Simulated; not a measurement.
# Bi4F12, PBEsol: a self-consistent calculation at fixed positions

Program: an electronic-structure code (development build), plane waves with its own PAW datasets. The cell is strained, with displaced atoms. It was generated, and needn't be a real material.

## Input

Lengths are in Å, energies in eV and positions fractional. Keys for the starting density, mixing and convergence are left out.

```yaml
crystal:
  lattice:
    - [5.80852, 0.005959, 0.002082]
    - [0.005959, 5.821203, -0.011067]
    - [0.002082, -0.011067, 5.822855]
  atoms:
    - { symbol: Bi, position: [0.739346, 0.739606, 0.741034] }
    - { symbol: Bi, position: [0.730723, 0.258746, 0.265346] }
    - { symbol: Bi, position: [0.263522, 0.2693, 0.746401] }
    - { symbol: Bi, position: [0.254569, 0.740069, 0.265592] }
    - { symbol: F, position: [0.253862, 0.247287, 0.246213] }
    - { symbol: F, position: [0.249393, 0.751279, 0.746522] }
    - { symbol: F, position: [0.748043, 0.752421, 0.248243] }
    - { symbol: F, position: [0.752182, 0.246301, 0.750681] }
    - { symbol: F, position: [0.99447, 0.998653, 0.999382] }
    - { symbol: F, position: [0.501968, 0.492782, 0.500045] }
    - { symbol: F, position: [0.989661, 0.502702, 0.504487] }
    - { symbol: F, position: [0.502984, 0.003338, 0.493894] }
    - { symbol: F, position: [0.487836, 0.50551, 0.989784] }
    - { symbol: F, position: [0.502113, 0.000453, 0.994338] }
    - { symbol: F, position: [0.000151, 0.509542, 0.001673] }
    - { symbol: F, position: [0.00425, 0.992017, 0.49625] }
kpoints:
  mp_grid: { grid: [3, 3, 3], shift: [0.5, 0.0, 0.5] }
magnetization:
  spin_polarized: false
scf:
  occupations: { method: fermi_dirac, width: 0.1282 }
  lower_state_search: "off"
hamiltonian:
  pseudopotentials: { kind: paw }
  xc: pbesol
basis:
  ecutwfc: 420
```

## Result

- Free energy: -58574.4124 eV per cell, -3660.9008 eV per atom (its zero depends on the PAW datasets)
- Energy extrapolated to zero smearing: -58574.4124 eV per cell
- Valence electrons: 144
- k-points at the start of the run: 14
- Spin: not polarised

Electrons near each atom are the smooth valence density's integral over a sphere (radii in Å: Bi 1.40, F 0.96). The spheres may overlap, only waves up to 11 Å⁻¹ are summed, and the values aren't ionic charges.

| Atom | Electrons |
|---|---|
| Bi 1 | 12.29 |
| Bi 2 | 12.29 |
| Bi 3 | 12.29 |
| Bi 4 | 12.28 |
| F 5 | 6.64 |
| F 6 | 6.64 |
| F 7 | 6.64 |
| F 8 | 6.64 |
| F 9 | 6.63 |
| F 10 | 6.71 |
| F 11 | 6.67 |
| F 12 | 6.67 |
| F 13 | 6.68 |
| F 14 | 6.65 |
| F 15 | 6.65 |
| F 16 | 6.65 |

Long-wave Fourier components of the smooth valence density, as its integral over the cell times exp(-iG·r), in electrons:

| h k l | d, Å | Re | Im |
|---|---|---|---|
| 0 0 1 | 5.823 | -3.06 | 0.49 |
| 0 1 0 | 5.821 | -3.08 | 0.74 |
| 1 0 0 | 5.809 | -3.61 | 0.21 |
| 0 1 -1 | 4.125 | 0.26 | 1.35 |
| 1 1 0 | 4.116 | 0.27 | 3.11 |
| 1 0 1 | 4.114 | 0.20 | -0.91 |
| 1 0 -1 | 4.111 | 0.29 | -0.75 |
| 0 1 1 | 4.109 | 0.16 | -1.33 |
| 1 -1 0 | 4.107 | 0.15 | -1.19 |
| 1 1 -1 | 3.365 | -1.57 | 11.2 |
| 1 -1 1 | 3.361 | -0.08 | 12.9 |
| 1 1 1 | 3.358 | -1.05 | -9.97 |
| 1 -1 -1 | 3.351 | 2.54 | -9.17 |
| 0 0 2 | 2.911 | -8.60 | 2.50 |

This state isn't known to be the ground state.
